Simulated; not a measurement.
# Nb6Si2, r2SCAN: a self-consistent calculation at fixed positions

Program: an electronic-structure code (development build), plane waves with its own PAW datasets. The cell is a known structure type with other elements put in, at an estimated volume. It was generated, and needn't be a real material.

## Input

Lengths are in Å, energies in eV and positions fractional. Keys for the starting density, mixing and convergence are left out.

```yaml
crystal:
  lattice:
    - [5.010665, 0.0, 0.0]
    - [0.0, 5.010665, 0.0]
    - [0.0, 0.0, 5.010665]
  atoms:
    - { symbol: Nb, position: [0.25, 0.0, 0.5] }
    - { symbol: Nb, position: [0.5, 0.75, 0.0] }
    - { symbol: Nb, position: [0.75, 0.0, 0.5] }
    - { symbol: Nb, position: [0.5, 0.25, 0.0] }
    - { symbol: Nb, position: [0.0, 0.5, 0.75] }
    - { symbol: Nb, position: [0.0, 0.5, 0.25] }
    - { symbol: Si, position: [0.0, 0.0, 0.0] }
    - { symbol: Si, position: [0.5, 0.5, 0.5] }
kpoints:
  mp_grid: { grid: [4, 4, 4], shift: [0.0, 0.0, 0.0] }
magnetization:
  spin_polarized: false
scf:
  occupations: { method: gaussian, width: 0.2287 }
  lower_state_search: "off"
hamiltonian:
  pseudopotentials: { kind: paw }
  xc: r2scan
basis:
  ecutwfc: 500
```

## Result

- Free energy: -28663.1882 eV per cell, -3582.8985 eV per atom (its zero depends on the PAW datasets)
- Energy extrapolated to zero smearing: -28663.0956 eV per cell
- Valence electrons: 86
- k-points at the start of the run: 10
- Spin: not polarised

Electrons near each atom are the smooth valence density's integral over a sphere (radii in Å: Nb 1.40, Si 1.40). The spheres may overlap, only waves up to 11 Å⁻¹ are summed, and the values aren't ionic charges.

| Atom | Electrons |
|---|---|
| Nb 1 | 11.72 |
| Nb 2 | 11.72 |
| Nb 3 | 11.72 |
| Nb 4 | 11.72 |
| Nb 5 | 11.72 |
| Nb 6 | 11.72 |
| Si 7 | 3.70 |
| Si 8 | 3.70 |

Long-wave Fourier components of the smooth valence density, as its integral over the cell times exp(-iG·r), in electrons:

| h k l | d, Å | Re | Im |
|---|---|---|---|
| 0 1 1 | 3.543 | -12.9 | 0.00 |
| 0 1 -1 | 3.543 | -12.9 | 0.00 |
| 1 0 1 | 3.543 | -12.9 | 0.00 |
| 1 0 -1 | 3.543 | -12.9 | 0.00 |
| 1 1 0 | 3.543 | -12.9 | 0.00 |
| 1 -1 0 | 3.543 | -12.9 | 0.00 |
| 0 0 2 | 2.505 | 11.9 | 0.00 |
| 0 2 0 | 2.505 | 11.9 | 0.00 |
| 2 0 0 | 2.505 | 11.9 | 0.00 |
| 0 1 2 | 2.241 | 18.1 | 0.00 |
| 0 1 -2 | 2.241 | 18.1 | 0.00 |
| 0 2 1 | 2.241 | -18.1 | 0.00 |
| 0 2 -1 | 2.241 | -18.1 | 0.00 |
| 1 0 2 | 2.241 | -18.1 | 0.00 |

This state isn't known to be the ground state.
